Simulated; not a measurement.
# Ba4Cd4P6, r2SCAN: a self-consistent calculation at fixed positions

Program: an electronic-structure code (development build), plane waves with its own PAW datasets. The cell is disordered. It was generated, and needn't be a real material.

## Input

Lengths are in Å, energies in eV and positions fractional. Keys for the starting density, mixing and convergence are left out.

```yaml
crystal:
  lattice:
    - [7.908539, -0.693594, -1.248993]
    - [0.5816, 6.654042, 0.078189]
    - [-0.050447, -0.819019, 7.893596]
  atoms:
    - { symbol: Ba, position: [0.364187, 0.570142, 0.307989] }
    - { symbol: Ba, position: [0.565354, 0.060158, 0.23754] }
    - { symbol: Ba, position: [0.136302, 0.635662, 0.688208] }
    - { symbol: Ba, position: [0.984048, 0.259488, 0.149007] }
    - { symbol: Cd, position: [0.668811, 0.589376, 0.080886] }
    - { symbol: Cd, position: [0.940922, 0.032755, 0.501789] }
    - { symbol: Cd, position: [0.494844, 0.92701, 0.629287] }
    - { symbol: Cd, position: [0.481945, 0.348587, 0.778211] }
    - { symbol: P, position: [0.248298, 0.208541, 0.503613] }
    - { symbol: P, position: [0.314296, 0.035088, 0.886192] }
    - { symbol: P, position: [0.803912, 0.701717, 0.829831] }
    - { symbol: P, position: [0.824244, 0.054965, 0.799476] }
    - { symbol: P, position: [0.769412, 0.60541, 0.427171] }
    - { symbol: P, position: [0.785404, 0.370597, 0.660753] }
kpoints:
  mp_grid: { grid: [3, 3, 3], shift: [0.0, 0.0, 0.5] }
magnetization:
  spin_polarized: false
scf:
  occupations: { method: fermi_dirac, width: 0.0111 }
  lower_state_search: "off"
hamiltonian:
  pseudopotentials: { kind: paw }
  xc: r2scan
basis:
  ecutwfc: 500
```

## Result

- Free energy: -61487.3326 eV per cell, -4391.9523 eV per atom (its zero depends on the PAW datasets)
- Energy extrapolated to zero smearing: -61487.3305 eV per cell
- Valence electrons: 150
- k-points at the start of the run: 14
- Spin: not polarised

Electrons near each atom are the smooth valence density's integral over a sphere (radii in Å: Ba 1.40, Cd 1.40, P 1.39). The spheres may overlap, only waves up to 11 Å⁻¹ are summed, and the values aren't ionic charges.

| Atom | Electrons |
|---|---|
| Ba 1 | 7.40 |
| Ba 2 | 7.37 |
| Ba 3 | 7.39 |
| Ba 4 | 7.37 |
| Cd 5 | 18.81 |
| Cd 6 | 18.75 |
| Cd 7 | 18.73 |
| Cd 8 | 18.71 |
| P 9 | 4.33 |
| P 10 | 4.25 |
| P 11 | 4.40 |
| P 12 | 4.41 |
| P 13 | 4.25 |
| P 14 | 4.37 |

Long-wave Fourier components of the smooth valence density, as its integral over the cell times exp(-iG·r), in electrons:

| h k l | d, Å | Re | Im |
|---|---|---|---|
| 1 0 0 | 7.942 | -25.2 | 20.2 |
| 0 0 1 | 7.810 | -16.3 | 21.0 |
| 0 1 0 | 6.651 | 4.70 | -5.03 |
| 1 0 -1 | 6.050 | -20.4 | 24.3 |
| 0 1 -1 | 5.314 | -36.8 | -7.87 |
| 1 0 1 | 5.187 | -4.48 | -4.36 |
| 1 -1 0 | 5.141 | 18.3 | 0.35 |
| 1 1 0 | 5.059 | 4.45 | -7.34 |
| 0 1 1 | 4.846 | -26.3 | 8.78 |
| 1 1 -1 | 4.614 | 13.9 | -10.8 |
| 1 -1 -1 | 4.348 | -4.27 | -11.5 |
| 1 -1 1 | 4.242 | 22.6 | -27.5 |
| 2 0 0 | 3.971 | 27.6 | 7.19 |
| 1 1 1 | 3.953 | -23.9 | -13.1 |

This state isn't known to be the ground state.
